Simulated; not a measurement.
# Y2Ta2O8, PBEsol: a self-consistent calculation at fixed positions

Program: an electronic-structure code (development build), plane waves with its own PAW datasets. The cell is disordered. It was generated, and needn't be a real material.

## Input

Lengths are in Å, energies in eV and positions fractional. Keys for the starting density, mixing and convergence are left out.

```yaml
crystal:
  lattice:
    - [5.638013, -0.256044, 1.577981]
    - [-0.877362, 4.172499, 0.419287]
    - [0.979899, -0.599793, 6.680055]
  atoms:
    - { symbol: "Y", position: [0.389703, 0.194826, 0.601099] }
    - { symbol: "Y", position: [0.111488, 0.090343, 0.274722] }
    - { symbol: Ta, position: [0.653562, 0.790014, 0.077426] }
    - { symbol: Ta, position: [0.886532, 0.546478, 0.63936] }
    - { symbol: O, position: [0.555866, 0.259601, 0.000304] }
    - { symbol: O, position: [0.445143, 0.715611, 0.752008] }
    - { symbol: O, position: [0.306633, 0.581379, 0.394525] }
    - { symbol: O, position: [0.722841, 0.990058, 0.63941] }
    - { symbol: O, position: [0.824741, 0.576046, 0.284198] }
    - { symbol: O, position: [0.163776, 0.836908, 0.935583] }
    - { symbol: O, position: [0.927811, 0.068694, 0.753907] }
    - { symbol: O, position: [0.252058, 0.513068, 0.98968] }
kpoints:
  mp_grid: { grid: [4, 4, 3], shift: [0.5, 0.5, 0.0] }
magnetization:
  spin_polarized: false
scf:
  occupations: { method: fermi_dirac, width: 0.1448 }
  lower_state_search: "off"
hamiltonian:
  pseudopotentials: { kind: paw }
  xc: pbesol
basis:
  ecutwfc: 420
```

## Result

- Free energy: -31680.6623 eV per cell, -2640.0552 eV per atom (its zero depends on the PAW datasets)
- Energy extrapolated to zero smearing: -31680.4362 eV per cell
- Valence electrons: 96
- k-points at the start of the run: 24
- Spin: not polarised

Electrons near each atom are the smooth valence density's integral over a sphere (radii in Å: Y 1.40, Ta 1.40, O 0.95). The spheres may overlap, only waves up to 11 Å⁻¹ are summed, and the values aren't ionic charges.

| Atom | Electrons |
|---|---|
| Y 1 | 8.87 |
| Y 2 | 8.91 |
| Ta 3 | 10.77 |
| Ta 4 | 10.98 |
| O 5 | 5.53 |
| O 6 | 5.57 |
| O 7 | 5.59 |
| O 8 | 5.66 |
| O 9 | 5.49 |
| O 10 | 5.49 |
| O 11 | 5.64 |
| O 12 | 5.48 |

Long-wave Fourier components of the smooth valence density, as the integral over the cell of the density times exp(-iG·r), in electrons:

| h k l | d, Å | Re | Im |
|---|---|---|---|
| 0 0 1 | 6.170 | 1.48 | 8.71 |
| 1 0 0 | 5.212 | -1.05 | 1.76 |
| 1 0 1 | 5.175 | -10.8 | -2.70 |
| 0 1 0 | 4.174 | -1.08 | 8.04 |
| 1 -1 0 | 3.688 | 6.82 | 1.33 |
| 0 1 1 | 3.586 | 3.58 | 11.1 |
| 1 -1 1 | 3.536 | -0.45 | -4.19 |
| 1 0 -1 | 3.356 | -1.88 | 0.78 |
| 0 1 -1 | 3.341 | 1.34 | 2.20 |
| 1 0 2 | 3.325 | 3.69 | -1.23 |
| 0 0 2 | 3.085 | -1.64 | -9.54 |
| 1 1 1 | 3.022 | 0.61 | 5.36 |
| 1 1 0 | 2.950 | -2.76 | 2.05 |
| 1 -1 -1 | 2.891 | 3.81 | 9.62 |

This state isn't known to be the ground state.
